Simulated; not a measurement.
# Ru4Al2Nb2EuSe, PBE: a self-consistent calculation at fixed positions

Program: an electronic-structure code (development build), plane waves with its own PAW datasets. The cell is a stack of two films. It was generated, and needn't be a real material.

## Input

Lengths are in Å, energies in eV and positions fractional. Keys for the starting density, mixing and convergence are left out.

```yaml
crystal:
  lattice:
    - [4.310968, -0.042522, -0.235177]
    - [2.118659, 3.771948, -0.031284]
    - [-0.624435, 0.264603, 11.355953]
  atoms:
    - { symbol: Ru, position: [0.799158, 0.266137, 0.265335] }
    - { symbol: Ru, position: [0.093362, 0.603083, 0.567497] }
    - { symbol: Ru, position: [0.098762, 0.524756, 0.11418] }
    - { symbol: Ru, position: [0.515808, 0.879606, 0.411643] }
    - { symbol: Al, position: [0.451687, 0.973812, 0.18963] }
    - { symbol: Al, position: [0.751423, 0.292468, 0.488068] }
    - { symbol: Nb, position: [0.764608, 0.24805, 0.042113] }
    - { symbol: Nb, position: [0.097547, 0.581577, 0.333676] }
    - { symbol: Eu, position: [0.629439, 0.461771, 0.73943] }
    - { symbol: Se, position: [0.229745, 0.239862, 0.904379] }
kpoints:
  mp_grid: { grid: [5, 5, 2], shift: [0.0, 0.5, 0.0] }
magnetization:
  spin_polarized: false
scf:
  occupations: { method: fermi_dirac }
  lower_state_search: "off"
hamiltonian:
  pseudopotentials: { kind: paw }
  xc: pbe
basis:
  ecutwfc: 420
```

## Result

- Free energy: -47924.7678 eV per cell, -4792.4768 eV per atom (its zero depends on the PAW datasets)
- Energy extrapolated to zero smearing: -47924.2958 eV per cell
- Valence electrons: 129
- k-points at the start of the run: 26
- Spin: not polarised

Electrons near each atom are the smooth valence density's integral over a sphere (radii in Å: Ru 1.40, Al 1.40, Nb 1.40, Eu 1.40, Se 1.40). The spheres may overlap, only waves up to 11 Å⁻¹ are summed, and the values aren't ionic charges.

| Atom | Electrons |
|---|---|
| Ru 1 | 15.65 |
| Ru 2 | 15.17 |
| Ru 3 | 15.68 |
| Ru 4 | 15.47 |
| Al 5 | 2.84 |
| Al 6 | 2.62 |
| Nb 7 | 11.60 |
| Nb 8 | 11.87 |
| Eu 9 | 14.83 |
| Se 10 | 15.19 |

Long-wave Fourier components of the smooth valence density, as its integral over the cell times exp(-iG·r), in electrons:

| h k l | d, Å | Re | Im |
|---|---|---|---|
| 0 0 1 | 11.297 | -1.31 | -19.0 |
| 0 0 2 | 5.648 | -0.77 | 5.03 |
| 0 1 0 | 3.790 | -30.4 | -15.1 |
| 0 0 3 | 3.766 | 6.30 | -4.01 |
| 1 0 0 | 3.760 | 11.4 | -0.65 |
| 1 1 0 | 3.709 | -8.36 | 4.77 |
| 1 0 -1 | 3.700 | 0.23 | 8.97 |
| 0 1 1 | 3.642 | 0.80 | -33.9 |
| 1 1 -1 | 3.602 | -4.08 | -5.66 |
| 0 1 -1 | 3.546 | -3.57 | -24.0 |
| 1 1 1 | 3.451 | 7.27 | -0.81 |
| 1 0 1 | 3.448 | 12.3 | -13.8 |
| 1 0 -2 | 3.314 | -0.85 | -0.19 |
| 0 1 2 | 3.214 | 15.6 | 25.7 |

This state isn't known to be the ground state.
